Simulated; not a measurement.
# Tb2Cu2F4, a composed functional: a self-consistent calculation at fixed positions

Program: an electronic-structure code (development build), plane waves with its own PAW datasets. The cell is a known structure type with other elements put in, at an estimated volume. It was generated, and needn't be a real material.

## Input

Lengths are in Å, energies in eV and positions fractional. Keys for the starting density, mixing and convergence are left out.

```yaml
crystal:
  lattice:
    - [3.621134, 0.0, 0.0]
    - [0.0, 3.621134, 0.0]
    - [0.0, 0.0, 8.412356]
  atoms:
    - { symbol: Tb, position: [0.25, 0.25, 0.7448] }
    - { symbol: Tb, position: [0.75, 0.75, 0.2552] }
    - { symbol: Cu, position: [0.75, 0.25, 0.0] }
    - { symbol: Cu, position: [0.25, 0.75, 0.0] }
    - { symbol: F, position: [0.75, 0.25, 0.5] }
    - { symbol: F, position: [0.25, 0.75, 0.5] }
    - { symbol: F, position: [0.25, 0.25, 0.1645] }
    - { symbol: F, position: [0.75, 0.75, 0.8355] }
kpoints:
  mp_grid: { grid: [5, 5, 2], shift: [0.0, 0.0, 0.0] }
magnetization:
  spin_polarized: false
scf:
  occupations: { method: fermi_dirac }
  lower_state_search: "off"
hamiltonian:
  pseudopotentials: { kind: paw }
  xc: { exchange: { rpw86: 0.67, pbe: 0.33 }, correlation: pbe }
basis:
  ecutwfc: 420
```

## Result

- Free energy: -36507.3939 eV per cell, -4563.4242 eV per atom (its zero depends on the PAW datasets)
- Energy extrapolated to zero smearing: -36506.6117 eV per cell
- Valence electrons: 104
- k-points at the start of the run: 12
- Spin: not polarised

Electrons near each atom are the smooth valence density's integral over a sphere (radii in Å: Tb 1.40, Cu 1.40, F 0.96). The spheres may overlap, only waves up to 11 Å⁻¹ are summed, and the values aren't ionic charges.

| Atom | Electrons |
|---|---|
| Tb 1 | 16.80 |
| Tb 2 | 16.80 |
| Cu 3 | 18.77 |
| Cu 4 | 18.77 |
| F 5 | 6.66 |
| F 6 | 6.66 |
| F 7 | 6.72 |
| F 8 | 6.72 |

Long-wave Fourier components of the smooth valence density, as its integral over the cell times exp(-iG·r), in electrons:

| h k l | d, Å | Re | Im |
|---|---|---|---|
| 0 0 1 | 8.412 | 28.6 | 0.00 |
| 0 0 2 | 4.206 | 11.4 | 0.00 |
| 0 1 1 | 3.326 | 15.3 | 0.00 |
| 0 1 -1 | 3.326 | -15.3 | 0.00 |
| 1 0 1 | 3.326 | 15.3 | 0.00 |
| 1 0 -1 | 3.326 | -15.3 | 0.00 |
| 0 0 3 | 2.804 | 9.01 | 0.00 |
| 0 1 2 | 2.744 | -10.3 | 0.00 |
| 0 1 -2 | 2.744 | 10.3 | 0.00 |
| 1 0 2 | 2.744 | -10.3 | 0.00 |
| 1 0 -2 | 2.744 | 10.3 | 0.00 |
| 1 1 0 | 2.561 | 6.33 | 0.00 |
| 1 -1 0 | 2.561 | -6.33 | 0.00 |
| 1 1 1 | 2.450 | 12.3 | 0.00 |

This state isn't known to be the ground state.
